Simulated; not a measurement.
# YbTe, PBE: a self-consistent calculation at fixed positions

Program: an electronic-structure code (development build), plane waves with its own PAW datasets. The cell matches entry 1010893 of the Crystallography Open Database, at 0.993 times its volume per atom.

## Input

Lengths are in Å, energies in eV and positions fractional. Keys for the starting density, mixing and convergence are left out.

```yaml
crystal:
  lattice:
    - [0.0, 3.162219, 3.162219]
    - [3.162219, 0.0, 3.162219]
    - [3.162219, 3.162219, 0.0]
  atoms:
    - { symbol: Yb, position: [0.0, 0.0, 0.0] }
    - { symbol: Te, position: [0.5, 0.5, 0.5] }
kpoints:
  mp_grid: { grid: [5, 5, 5], shift: [0.0, 0.0, 0.0] }
magnetization:
  spin_polarized: false
scf:
  occupations: { method: fermi_dirac }
  lower_state_search: "off"
hamiltonian:
  pseudopotentials: { kind: paw }
  xc: pbe
basis:
  ecutwfc: 420
```

## Result

- Free energy: -20778.0566 eV per cell, -10389.0283 eV per atom (its zero depends on the PAW datasets)
- Energy extrapolated to zero smearing: -20778.0277 eV per cell
- Valence electrons: 40
- k-points at the start of the run: 10
- Spin: not polarised

Electrons near each atom are the smooth valence density's integral over a sphere (radii in Å: Yb 1.40, Te 1.40). The spheres may overlap, only waves up to 11 Å⁻¹ are summed, and the values aren't ionic charges.

| Atom | Electrons |
|---|---|
| Yb 1 | 22.00 |
| Te 2 | 14.26 |

Long-wave Fourier components of the smooth valence density, as its integral over the cell times exp(-iG·r), in electrons:

| h k l | d, Å | Re | Im |
|---|---|---|---|
| 0 1 0 | 3.651 | 7.20 | 0.00 |
| 1 0 0 | 3.651 | 7.20 | 0.00 |
| 0 0 1 | 3.651 | 7.20 | 0.00 |
| 1 1 1 | 3.651 | 7.20 | 0.00 |
| 1 1 0 | 3.162 | 26.8 | 0.00 |
| 0 1 1 | 3.162 | 26.8 | 0.00 |
| 1 0 1 | 3.162 | 26.8 | 0.00 |
| 1 -1 0 | 2.236 | 20.2 | 0.00 |
| 0 1 -1 | 2.236 | 20.2 | 0.00 |
| 1 0 -1 | 2.236 | 20.2 | 0.00 |
| 1 2 1 | 2.236 | 20.2 | 0.00 |
| 2 1 1 | 2.236 | 20.2 | 0.00 |
| 1 1 2 | 2.236 | 20.2 | 0.00 |
| 0 2 1 | 1.907 | 5.84 | 0.00 |

This state isn't known to be the ground state.
